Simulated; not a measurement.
# DyCl2, PBE +U: a self-consistent calculation at fixed positions

Program: an electronic-structure code (development build), plane waves with its own PAW datasets. The cell is a known structure type with other elements put in, at an estimated volume. It was generated, and needn't be a real material.

## Input

Lengths are in Å, energies in eV and positions fractional. Keys for the starting density, mixing and convergence are left out.

```yaml
crystal:
  lattice:
    - [0.0, 3.35542289, 3.35542289]
    - [3.35542289, 0.0, 3.35542289]
    - [3.35542289, 3.35542289, 0.0]
  atoms:
    - { symbol: Dy, position: [0.0, 0.0, 0.0], spin: 4.0 }
    - { symbol: Cl, position: [0.25, 0.25, 0.25] }
    - { symbol: Cl, position: [0.75, 0.75, 0.75] }
kpoints:
  mp_grid: { grid: [5, 5, 5], shift: [0.0, 0.0, 0.0] }
magnetization:
  spin_polarized: true
scf:
  occupations: { method: fermi_dirac }
hamiltonian:
  pseudopotentials: { kind: paw }
  xc: pbe
  hubbard:
    projectors: all-electron-ortho-atomic
    sites: [{ species: Dy, l: f, u_eff: 3.57 }]
basis:
  ecutwfc: 420
```

## Result

- Free energy: -12770.6328 eV per cell, -4256.8776 eV per atom (its zero depends on the PAW datasets)
- Energy extrapolated to zero smearing: -12770.6315 eV per cell
- Valence electrons: 34
- k-points at the start of the run: 63 (the crystal's symmetry wasn't imposed)
- Spin: collinear
- Total spin moment of the cell: about 4.0 μB

Electrons near each atom are the smooth valence density's integral over a sphere (radii in Å: Dy 1.40, Cl 1.28). The spheres may overlap, only waves up to 11 Å⁻¹ are summed, and the values aren't ionic charges. The spin moments are the program's own, from other spheres that don't overlap.

| Atom | Electrons | Spin moment, μB |
|---|---|---|
| Dy 1 | 17.89 | 3.99 |
| Cl 2 | 6.29 | -0.01 |
| Cl 3 | 6.29 | -0.01 |

Eigenvalues of the Hubbard occupation matrices (spin up; spin down):

- Dy 1 4f: 1.00 1.00 1.00 1.00 1.00 1.00 1.00; 0.00 0.00 0.00 0.01 0.99 0.99 0.99

Long-wave Fourier components of the smooth valence density, as the integral over the cell of the density times exp(-iG·r), in electrons:

| h k l | d, Å | Re | Im |
|---|---|---|---|
| 0 0 1 | 3.874 | 14.8 | 0.00 |
| 0 1 0 | 3.874 | 14.8 | 0.00 |
| 1 0 0 | 3.874 | 14.8 | 0.00 |
| 1 1 1 | 3.874 | 14.8 | 0.00 |
| 0 1 1 | 3.355 | 5.54 | 0.00 |
| 1 0 1 | 3.355 | 5.54 | 0.00 |
| 1 1 0 | 3.355 | 5.54 | 0.00 |
| 0 1 -1 | 2.373 | 15.2 | 0.00 |
| 1 0 -1 | 2.373 | 15.2 | 0.00 |
| 1 1 2 | 2.373 | 15.2 | 0.00 |
| 1 2 1 | 2.373 | 15.2 | 0.00 |
| 1 -1 0 | 2.373 | 15.2 | 0.00 |
| 2 1 1 | 2.373 | 15.2 | 0.00 |
| 0 1 2 | 2.023 | 8.95 | 0.00 |

This state isn't known to be the ground state. An open f shell has many self-consistent states, and a run often ends in a higher one.
